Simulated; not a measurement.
# LaBAl2Ru2, PBE: a self-consistent calculation at fixed positions

Program: an electronic-structure code (development build), plane waves with its own PAW datasets. The cell is disordered. It was generated, and needn't be a real material.

## Input

Lengths are in Å, energies in eV and positions fractional. Keys for the starting density, mixing and convergence are left out.

```yaml
crystal:
  lattice:
    - [5.15537, -0.045433, -1.614704]
    - [-1.09635, 4.881845, 0.190074]
    - [-0.275411, -0.655047, 4.657675]
  atoms:
    - { symbol: La, position: [0.128867, 0.285384, 0.86019] }
    - { symbol: B, position: [0.49705, 0.272884, 0.582284] }
    - { symbol: Al, position: [0.333015, 0.829457, 0.366775] }
    - { symbol: Al, position: [0.746144, 0.718704, 0.673493] }
    - { symbol: Ru, position: [0.823264, 0.567432, 0.191784] }
    - { symbol: Ru, position: [0.607692, 0.005717, 0.039438] }
kpoints:
  mp_grid: { grid: [4, 4, 4], shift: [0.5, 0.5, 0.0] }
magnetization:
  spin_polarized: false
scf:
  occupations: { method: fermi_dirac }
  lower_state_search: "off"
hamiltonian:
  pseudopotentials: { kind: paw }
  xc: pbe
basis:
  ecutwfc: 420
```

## Result

- Free energy: -19236.9489 eV per cell, -3206.1582 eV per atom (its zero depends on the PAW datasets)
- Energy extrapolated to zero smearing: -19236.8526 eV per cell
- Valence electrons: 52
- k-points at the start of the run: 32
- Spin: not polarised

Electrons near each atom are the smooth valence density's integral over a sphere (radii in Å: La 1.40, B 1.15, Al 1.40, Ru 1.40). The spheres may overlap, only waves up to 11 Å⁻¹ are summed, and the values aren't ionic charges.

| Atom | Electrons |
|---|---|
| La 1 | 8.23 |
| B 2 | 2.46 |
| Al 3 | 2.29 |
| Al 4 | 2.46 |
| Ru 5 | 15.07 |
| Ru 6 | 15.01 |

Long-wave Fourier components of the smooth valence density, as its integral over the cell times exp(-iG·r), in electrons:

| h k l | d, Å | Re | Im |
|---|---|---|---|
| 1 0 0 | 4.863 | -2.52 | 14.9 |
| 0 1 0 | 4.794 | -0.28 | -1.20 |
| 0 0 1 | 4.340 | 17.2 | -8.46 |
| 1 0 -1 | 4.108 | -15.8 | 8.64 |
| 1 -1 0 | 4.014 | -6.38 | -1.95 |
| 0 1 -1 | 3.554 | -2.24 | -6.64 |
| 1 -1 -1 | 3.220 | 3.43 | 0.55 |
| 1 1 -1 | 3.027 | -8.68 | -3.80 |
| 1 1 0 | 3.021 | -18.5 | -1.08 |
| 0 1 1 | 2.962 | 12.7 | 4.07 |
| 1 0 1 | 2.758 | 7.50 | 6.05 |
| 1 -1 1 | 2.734 | -14.4 | 8.77 |
| 2 0 -1 | 2.582 | -7.38 | -11.8 |
| 2 -1 -1 | 2.473 | 12.2 | -4.15 |

This state isn't known to be the ground state.
